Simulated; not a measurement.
# PdO3La, a composed functional: a self-consistent calculation at fixed positions

Program: an electronic-structure code (development build), plane waves with its own PAW datasets. The cell is a known structure type with other elements put in, at an estimated volume. It was generated, and needn't be a real material.

## Input

Lengths are in Å, energies in eV and positions fractional. Keys for the starting density, mixing and convergence are left out.

```yaml
crystal:
  lattice:
    - [3.986599, 0.0, 0.0]
    - [0.0, 3.986599, 0.0]
    - [0.0, 0.0, 3.986599]
  atoms:
    - { symbol: Pd, position: [0.5, 0.5, 0.5], spin: 1.0 }
    - { symbol: O, position: [0.5, 0.5, 0.0] }
    - { symbol: O, position: [0.0, 0.5, 0.5] }
    - { symbol: O, position: [0.5, 0.0, 0.5] }
    - { symbol: La, position: [0.0, 0.0, 0.0] }
kpoints:
  mp_grid: { grid: [5, 5, 5], shift: [0, 0, 0] }
magnetization:
  spin_polarized: true
scf:
  occupations: { method: fermi_dirac, width: 0.0315 }
hamiltonian:
  pseudopotentials: { kind: paw }
  xc: { exchange: pbesol, correlation: pbesol, exx: { coeff: 0.331 } }
basis:
  ecutwfc: 420
```

## Result

- Free energy: -14823.9326 eV per cell, -2964.7865 eV per atom (its zero depends on the PAW datasets)
- Energy extrapolated to zero smearing: -14823.9323 eV per cell
- Valence electrons: 47
- k-points at the start of the run: 10
- Spin: collinear, with every site's spin moment under 0.01 μB

Electrons near each atom are the smooth valence density's integral over a sphere (radii in Å: Pd 1.40, O 0.95, La 1.40). The spheres may overlap, only waves up to 11 Å⁻¹ are summed, and the values aren't ionic charges.

| Atom | Electrons |
|---|---|
| Pd 1 | 18.12 |
| O 2 | 5.71 |
| O 3 | 5.71 |
| O 4 | 5.71 |
| La 5 | 7.92 |

Long-wave Fourier components of the smooth valence density, as the integral over the cell of the density times exp(-iG·r), in electrons:

| h k l | d, Å | Re | Im |
|---|---|---|---|
| 0 0 1 | 3.987 | -13.1 | 0.00 |
| 0 1 0 | 3.987 | -13.1 | 0.00 |
| 1 0 0 | 3.987 | -13.1 | 0.00 |
| 0 1 1 | 2.819 | 10.1 | 0.00 |
| 0 1 -1 | 2.819 | 10.1 | 0.00 |
| 1 0 1 | 2.819 | 10.1 | 0.00 |
| 1 0 -1 | 2.819 | 10.1 | 0.00 |
| 1 1 0 | 2.819 | 10.1 | 0.00 |
| 1 -1 0 | 2.819 | 10.1 | 0.00 |
| 1 1 1 | 2.302 | 4.08 | 0.00 |
| 1 1 -1 | 2.302 | 4.08 | 0.00 |
| 1 -1 1 | 2.302 | 4.08 | 0.00 |
| 1 -1 -1 | 2.302 | 4.08 | 0.00 |
| 0 0 2 | 1.993 | 17.7 | 0.00 |

This state isn't known to be the ground state.
